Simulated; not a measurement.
# PdRb2Se6, PBE with spin-orbit coupling: a self-consistent calculation at fixed positions

Program: an electronic-structure code (development build), plane waves with its own PAW datasets. The cell is a known structure type with other elements put in, at an estimated volume. It was generated, and needn't be a real material.

## Input

Lengths are in Å, energies in eV and positions fractional. Keys for the starting density, mixing and convergence are left out.

```yaml
crystal:
  lattice:
    - [0.0, 5.024483, 5.024483]
    - [5.024483, 0.0, 5.024483]
    - [5.024483, 5.024483, 0.0]
  atoms:
    - { symbol: Pd, position: [0.0, 0.0, 0.0] }
    - { symbol: Rb, position: [0.25, 0.25, 0.25] }
    - { symbol: Rb, position: [0.75, 0.75, 0.75] }
    - { symbol: Se, position: [0.76, 0.24, 0.24] }
    - { symbol: Se, position: [0.24, 0.76, 0.24] }
    - { symbol: Se, position: [0.24, 0.76, 0.76] }
    - { symbol: Se, position: [0.76, 0.24, 0.76] }
    - { symbol: Se, position: [0.24, 0.24, 0.76] }
    - { symbol: Se, position: [0.76, 0.76, 0.24] }
kpoints:
  mp_grid: { grid: [3, 3, 3], shift: [0.0, 0.0, 0.0] }
magnetization:
  noncollinear: true
  spin_orbit: true
scf:
  occupations: { method: fermi_dirac }
hamiltonian:
  pseudopotentials: { kind: paw_fr }
  xc: pbe
basis:
  ecutwfc: 420
```

## Result

- Free energy: -46327.2390 eV per cell, -5147.4710 eV per atom (its zero depends on the PAW datasets)
- Energy extrapolated to zero smearing: -46327.0587 eV per cell
- Valence electrons: 132
- k-points at the start of the run: 4
- Spin: spinor wavefunctions, with every site's spin moment under 0.01 μB

Electrons near each atom are the smooth valence density's integral over a sphere (radii in Å: Pd 1.40, Rb 1.40, Se 1.40). The spheres may overlap, only waves up to 11 Å⁻¹ are summed, and the values aren't ionic charges.

| Atom | Electrons |
|---|---|
| Pd 1 | 17.73 |
| Rb 2 | 7.48 |
| Rb 3 | 7.48 |
| Se 4 | 14.81 |
| Se 5 | 14.81 |
| Se 6 | 14.81 |
| Se 7 | 14.81 |
| Se 8 | 14.81 |
| Se 9 | 14.81 |

Long-wave Fourier components of the smooth valence density, as its integral over the cell times exp(-iG·r), in electrons:

| h k l | d, Å | Re | Im |
|---|---|---|---|
| 0 0 1 | 5.802 | 21.1 | 0.00 |
| 0 1 0 | 5.802 | 21.1 | 0.00 |
| 1 0 0 | 5.802 | 21.1 | 0.00 |
| 1 1 1 | 5.802 | 21.1 | 0.00 |
| 0 1 1 | 5.024 | 29.6 | 0.00 |
| 1 0 1 | 5.024 | 29.6 | 0.00 |
| 1 1 0 | 5.024 | 29.6 | 0.00 |
| 0 1 -1 | 3.553 | -0.61 | 0.00 |
| 1 0 -1 | 3.553 | -0.61 | 0.00 |
| 1 1 2 | 3.553 | -0.61 | 0.00 |
| 1 2 1 | 3.553 | -0.61 | 0.00 |
| 1 -1 0 | 3.553 | -0.61 | 0.00 |
| 2 1 1 | 3.553 | -0.61 | 0.00 |
| 0 1 2 | 3.030 | 10.3 | 0.00 |

This state isn't known to be the ground state.
